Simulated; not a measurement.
# Ca8S7C, LDA: a self-consistent calculation at fixed positions

Program: an electronic-structure code (development build), plane waves with its own PAW datasets. The cell is a crystal's, with a point defect. It was generated, and needn't be a real material.

## Input

Lengths are in Å, energies in eV and positions fractional. Keys for the starting density, mixing and convergence are left out.

```yaml
crystal:
  lattice:
    - [0.0, 5.65714449, 5.65714449]
    - [5.65714449, 0.0, 5.65714449]
    - [5.65714449, 5.65714449, 0.0]
  atoms:
    - { symbol: Ca, position: [0.0, 0.0, 0.0] }
    - { symbol: Ca, position: [0.0, 0.0, 0.5] }
    - { symbol: Ca, position: [0.0, 0.5, 0.0] }
    - { symbol: Ca, position: [0.0, 0.5, 0.5] }
    - { symbol: Ca, position: [0.5, 0.0, 0.0] }
    - { symbol: Ca, position: [0.5, 0.0, 0.5] }
    - { symbol: Ca, position: [0.5, 0.5, 0.0] }
    - { symbol: Ca, position: [0.5, 0.5, 0.5] }
    - { symbol: S, position: [0.25, 0.25, 0.25] }
    - { symbol: S, position: [0.25, 0.25, 0.75] }
    - { symbol: S, position: [0.25, 0.75, 0.25] }
    - { symbol: S, position: [0.25, 0.75, 0.75] }
    - { symbol: S, position: [0.75, 0.25, 0.25] }
    - { symbol: S, position: [0.75, 0.25, 0.75] }
    - { symbol: S, position: [0.75, 0.75, 0.25] }
    - { symbol: C, position: [0.75, 0.75, 0.75], spin: 2.0 }
kpoints:
  mp_grid: { grid: [3, 3, 3], shift: [0.0, 0.0, 0.0] }
magnetization:
  spin_polarized: true
scf:
  occupations: { method: fermi_dirac, width: 0.0282 }
hamiltonian:
  pseudopotentials: { kind: paw }
  xc: lda
basis:
  ecutwfc: 420
```

## Result

- Free energy: -20539.0464 eV per cell, -1283.6904 eV per atom (its zero depends on the PAW datasets)
- Energy extrapolated to zero smearing: -20539.0358 eV per cell
- Valence electrons: 126
- k-points at the start of the run: 4
- Spin: collinear
- Total spin moment of the cell: about 2.0 μB

Electrons near each atom are the smooth valence density's integral over a sphere (radii in Å: Ca 1.40, S 1.32, C 1.06). The spheres may overlap, only waves up to 11 Å⁻¹ are summed, and the values aren't ionic charges. The spin moments are the program's own, from other spheres that don't overlap.

| Atom | Electrons | Spin moment, μB |
|---|---|---|
| Ca 1 | 8.50 | 0.00 |
| Ca 2 | 8.48 | 0.02 |
| Ca 3 | 8.48 | 0.02 |
| Ca 4 | 8.48 | 0.02 |
| Ca 5 | 8.48 | 0.02 |
| Ca 6 | 8.48 | 0.02 |
| Ca 7 | 8.48 | 0.02 |
| Ca 8 | 8.50 | 0.00 |
| S 9 | 5.37 | 0.01 |
| S 10 | 5.36 | 0.02 |
| S 11 | 5.36 | 0.02 |
| S 12 | 5.36 | 0.02 |
| S 13 | 5.36 | 0.02 |
| S 14 | 5.36 | 0.02 |
| S 15 | 5.36 | 0.02 |
| C 16 | 3.24 | 1.35 |

Long-wave Fourier components of the smooth valence density, as its integral over the cell times exp(-iG·r), in electrons:

| h k l | d, Å | Re | Im |
|---|---|---|---|
| 0 0 1 | 6.532 | 0.00 | -1.49 |
| 0 1 0 | 6.532 | 0.00 | -1.49 |
| 1 0 0 | 6.532 | 0.00 | -1.49 |
| 1 1 1 | 6.532 | 0.00 | 1.49 |
| 0 1 1 | 5.657 | 1.35 | 0.00 |
| 1 0 1 | 5.657 | 1.35 | 0.00 |
| 1 1 0 | 5.657 | 1.35 | 0.00 |
| 0 1 -1 | 4.000 | -0.88 | 0.00 |
| 1 0 -1 | 4.000 | -0.88 | 0.00 |
| 1 1 2 | 4.000 | -0.88 | 0.00 |
| 1 -1 0 | 4.000 | -0.88 | 0.00 |
| 1 2 1 | 4.000 | -0.88 | 0.00 |
| 2 1 1 | 4.000 | -0.88 | 0.00 |
| 0 1 2 | 3.411 | 0.00 | 0.61 |

This state isn't known to be the ground state.
